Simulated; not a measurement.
# F6KRb2Bi, a composed functional: a self-consistent calculation at fixed positions

Program: an electronic-structure code (development build), plane waves with its own PAW datasets. The cell matches entry 1525837 of the Crystallography Open Database, at 0.999 times its volume per atom.

## Input

Lengths are in Å, energies in eV and positions fractional. Keys for the starting density, mixing and convergence are left out.

```yaml
crystal:
  lattice:
    - [0.0, 4.682085, 4.682085]
    - [4.682085, 0.0, 4.682085]
    - [4.682085, 4.682085, 0.0]
  atoms:
    - { symbol: F, position: [0.765, 0.235, 0.235] }
    - { symbol: F, position: [0.235, 0.765, 0.235] }
    - { symbol: F, position: [0.235, 0.765, 0.765] }
    - { symbol: F, position: [0.765, 0.235, 0.765] }
    - { symbol: F, position: [0.235, 0.235, 0.765] }
    - { symbol: F, position: [0.765, 0.765, 0.235] }
    - { symbol: K, position: [0.5, 0.5, 0.5] }
    - { symbol: Rb, position: [0.25, 0.25, 0.25] }
    - { symbol: Rb, position: [0.75, 0.75, 0.75] }
    - { symbol: Bi, position: [0.0, 0.0, 0.0] }
kpoints:
  mp_grid: { grid: [4, 4, 4], shift: [0.0, 0.0, 0.0] }
magnetization:
  spin_polarized: false
scf:
  occupations: { method: fermi_dirac, width: 0.0184 }
  lower_state_search: "off"
hamiltonian:
  pseudopotentials: { kind: paw }
  xc: { exchange: r2scan, correlation: pbesol }
basis:
  ecutwfc: 500
```

## Result

- Free energy: -25419.2310 eV per cell, -2541.9231 eV per atom (its zero depends on the PAW datasets)
- Energy extrapolated to zero smearing: -25419.2310 eV per cell
- Valence electrons: 84
- k-points at the start of the run: 8
- Spin: not polarised

Electrons near each atom are the smooth valence density's integral over a sphere (radii in Å: F 0.96, K 1.40, Rb 1.40, Bi 1.40). The spheres may overlap, only waves up to 11 Å⁻¹ are summed, and the values aren't ionic charges.

| Atom | Electrons |
|---|---|
| F 1 | 6.75 |
| F 2 | 6.75 |
| F 3 | 6.75 |
| F 4 | 6.75 |
| F 5 | 6.75 |
| F 6 | 6.75 |
| K 7 | 7.94 |
| Rb 8 | 7.44 |
| Rb 9 | 7.44 |
| Bi 10 | 12.73 |

Long-wave Fourier components of the smooth valence density, as its integral over the cell times exp(-iG·r), in electrons:

| h k l | d, Å | Re | Im |
|---|---|---|---|
| 0 0 1 | 5.406 | 8.16 | 0.00 |
| 0 1 0 | 5.406 | 8.16 | 0.00 |
| 1 0 0 | 5.406 | 8.16 | 0.00 |
| 1 1 1 | 5.406 | 8.16 | 0.00 |
| 0 1 1 | 4.682 | 18.6 | 0.00 |
| 1 0 1 | 4.682 | 18.6 | 0.00 |
| 1 1 0 | 4.682 | 18.6 | 0.00 |
| 1 2 1 | 3.311 | 12.2 | 0.00 |
| 2 1 1 | 3.311 | 12.2 | 0.00 |
| 0 1 -1 | 3.311 | 12.2 | 0.00 |
| 1 0 -1 | 3.311 | 12.2 | 0.00 |
| 1 1 2 | 3.311 | 12.2 | 0.00 |
| 1 -1 0 | 3.311 | 12.2 | 0.00 |
| 0 1 2 | 2.823 | 1.60 | 0.00 |

This state isn't known to be the ground state.
